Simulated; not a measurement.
# Ni4B2, a composed functional: a self-consistent calculation at fixed positions

Program: an electronic-structure code (development build), plane waves with its own PAW datasets. The cell is a known structure type with other elements put in, at an estimated volume. It was generated, and needn't be a real material.

## Input

Lengths are in Å, energies in eV and positions fractional. Keys for the starting density, mixing and convergence are left out.

```yaml
crystal:
  lattice:
    - [-2.49109816, 2.49109816, 2.12823331]
    - [2.49109816, -2.49109816, 2.12823331]
    - [2.49109816, 2.49109816, -2.12823331]
  atoms:
    - { symbol: Ni, position: [0.6697, 0.1697, 0.8394], spin: 2.0 }
    - { symbol: Ni, position: [0.1697, 0.3303, 0.5], spin: 2.0 }
    - { symbol: Ni, position: [0.3303, 0.8303, 0.1606], spin: 2.0 }
    - { symbol: Ni, position: [0.8303, 0.6697, 0.5], spin: 2.0 }
    - { symbol: B, position: [0.25, 0.25, 0.0], spin: 0.0 }
    - { symbol: B, position: [0.75, 0.75, 0.0], spin: 0.0 }
kpoints:
  mp_grid: { grid: [6, 6, 5], shift: [0, 0, 0] }
magnetization:
  spin_polarized: true
scf:
  occupations: { method: fermi_dirac }
hamiltonian:
  pseudopotentials: { kind: paw }
  xc: { preset: r2scan0, exx: 0.14 }
basis:
  ecutwfc: 500
```

## Result

- Free energy: -23688.5321 eV per cell, -3948.0887 eV per atom (its zero depends on the PAW datasets)
- Energy extrapolated to zero smearing: -23688.5145 eV per cell
- Valence electrons: 78
- k-points at the start of the run: 55
- Spin: collinear
- Total spin moment of the cell: about 1.1 μB

Electrons near each atom are the smooth valence density's integral over a sphere (radii in Å: Ni 1.38, B 1.15). The spheres may overlap, only waves up to 11 Å⁻¹ are summed, and the values aren't ionic charges. The spin moments are the program's own, from other spheres that don't overlap.

| Atom | Electrons | Spin moment, μB |
|---|---|---|
| Ni 1 | 18.26 | 0.60 |
| Ni 2 | 18.32 | 0.13 |
| Ni 3 | 18.30 | 0.33 |
| Ni 4 | 18.32 | 0.13 |
| B 5 | 3.04 | -0.01 |
| B 6 | 3.04 | -0.01 |

Long-wave Fourier components of the smooth valence density, as its integral over the cell times exp(-iG·r), in electrons:

| h k l | d, Å | Re | Im |
|---|---|---|---|
| 0 0 1 | 3.523 | -10.4 | -0.02 |
| 1 -1 0 | 3.523 | -10.3 | 0.00 |
| 0 1 0 | 3.236 | -0.02 | 0.02 |
| 0 1 -1 | 3.236 | 0.02 | 0.02 |
| 1 0 0 | 3.236 | 0.02 | -0.02 |
| 1 0 -1 | 3.236 | -0.02 | -0.02 |
| 1 -1 1 | 2.491 | -24.5 | 0.02 |
| 1 -1 -1 | 2.491 | -24.5 | -0.02 |
| 1 1 -1 | 2.128 | 43.0 | 0.00 |
| 0 1 1 | 1.974 | 30.7 | 0.01 |
| 0 1 -2 | 1.974 | -30.7 | 0.01 |
| 1 0 1 | 1.974 | -30.7 | -0.01 |
| 1 0 -2 | 1.974 | 30.7 | -0.01 |
| 1 -2 0 | 1.974 | -30.7 | 0.01 |

This state isn't known to be the ground state.
